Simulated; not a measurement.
# Bi4Cu8O8, PBE +U: a self-consistent calculation at fixed positions

Program: an electronic-structure code (development build), plane waves with its own PAW datasets. The cell is a known structure type with other elements put in, at an estimated volume. It was generated, and needn't be a real material.

## Input

Lengths are in Å, energies in eV and positions fractional. Keys for the starting density, mixing and convergence are left out.

```yaml
crystal:
  lattice:
    - [0.0, 12.09913487, 0.0]
    - [5.52277922, 0.0, 0.0]
    - [2.76138912, 3.02478372, -4.48019865]
  atoms:
    - { symbol: Bi, position: [0.1795, 0.109, 0.782] }
    - { symbol: Bi, position: [0.6795, 0.109, 0.782] }
    - { symbol: Bi, position: [0.3205, 0.891, 0.218] }
    - { symbol: Bi, position: [0.8205, 0.891, 0.218] }
    - { symbol: Cu, position: [0.25, 0.5, 0.0], spin: 1.0 }
    - { symbol: Cu, position: [0.75, 0.5, 0.0], spin: 1.0 }
    - { symbol: Cu, position: [0.0, 0.5, 0.0], spin: 1.0 }
    - { symbol: Cu, position: [0.5, 0.5, 0.0], spin: 1.0 }
    - { symbol: O, position: [0.417, 0.298, 0.404] }
    - { symbol: O, position: [0.917, 0.298, 0.404] }
    - { symbol: O, position: [0.131, 0.298, 0.404] }
    - { symbol: O, position: [0.631, 0.298, 0.404] }
    - { symbol: O, position: [0.083, 0.702, 0.596] }
    - { symbol: O, position: [0.583, 0.702, 0.596] }
    - { symbol: O, position: [0.369, 0.702, 0.596] }
    - { symbol: O, position: [0.869, 0.702, 0.596] }
    - { symbol: Cu, position: [0.0, 0.0, 0.5], spin: -1.0 }
    - { symbol: Cu, position: [0.5, 0.0, 0.5], spin: -1.0 }
    - { symbol: Cu, position: [0.0, 0.5, 0.5], spin: -1.0 }
    - { symbol: Cu, position: [0.5, 0.5, 0.5], spin: -1.0 }
kpoints:
  mp_grid: { grid: [2, 4, 4], shift: [0.0, 0.0, 0.0] }
magnetization:
  spin_polarized: true
scf:
  occupations: { method: fermi_dirac }
hamiltonian:
  pseudopotentials: { kind: paw }
  xc: pbe
  hubbard:
    projectors: all-electron-ortho-atomic
    sites: [{ species: Cu, l: d, u_eff: 6.63 }]
basis:
  ecutwfc: 420
```

## Result

- Free energy: -107105.2320 eV per cell, -5355.2616 eV per atom (its zero depends on the PAW datasets)
- Energy extrapolated to zero smearing: -107105.0761 eV per cell
- Valence electrons: 260
- k-points at the start of the run: 14
- Spin: collinear

Electrons near each atom are the smooth valence density's integral over a sphere (radii in Å: Bi 1.40, Cu 1.40, O 0.95). The spheres may overlap, only waves up to 11 Å⁻¹ are summed, and the values aren't ionic charges. The spin moments are the program's own, from other spheres that don't overlap.

| Atom | Electrons | Spin moment, μB |
|---|---|---|
| Bi 1 | 12.60 | 0.03 |
| Bi 2 | 12.60 | 0.03 |
| Bi 3 | 12.60 | 0.03 |
| Bi 4 | 12.60 | 0.03 |
| Cu 5 | 19.13 | 0.02 |
| Cu 6 | 19.13 | 0.02 |
| Cu 7 | 19.13 | 0.02 |
| Cu 8 | 19.13 | 0.02 |
| O 9 | 5.67 | -0.11 |
| O 10 | 5.67 | -0.11 |
| O 11 | 5.67 | -0.11 |
| O 12 | 5.67 | -0.11 |
| O 13 | 5.67 | -0.11 |
| O 14 | 5.67 | -0.11 |
| O 15 | 5.67 | -0.11 |
| O 16 | 5.67 | -0.11 |
| Cu 17 | 19.23 | -0.41 |
| Cu 18 | 19.23 | -0.41 |
| Cu 19 | 19.23 | -0.41 |
| Cu 20 | 19.23 | -0.41 |

Long-wave Fourier components of the smooth valence density, as its integral over the cell times exp(-iG·r), in electrons:

| h k l | d, Å | Re | Im |
|---|---|---|---|
| 2 0 1 | 5.014 | -48.3 | 0.00 |
| 2 0 0 | 5.014 | 48.3 | 0.00 |
| 0 1 0 | 4.702 | -45.7 | 0.00 |
| 0 1 1 | 4.702 | -45.7 | 0.00 |
| 0 0 1 | 4.480 | -25.8 | 0.00 |
| 4 0 1 | 3.025 | 0.88 | 0.00 |
| 2 1 2 | 3.016 | 35.3 | 0.00 |
| 2 -1 1 | 3.016 | 35.3 | 0.00 |
| 2 1 0 | 3.016 | -35.3 | 0.00 |
| 2 -1 -1 | 3.016 | -35.3 | 0.00 |
| 0 2 1 | 2.761 | 61.7 | 0.00 |
| 2 0 2 | 2.678 | 84.2 | 0.00 |
| 2 0 -1 | 2.678 | -84.2 | 0.00 |
| 0 1 -1 | 2.627 | -41.8 | 0.00 |

This state isn't known to be the ground state.
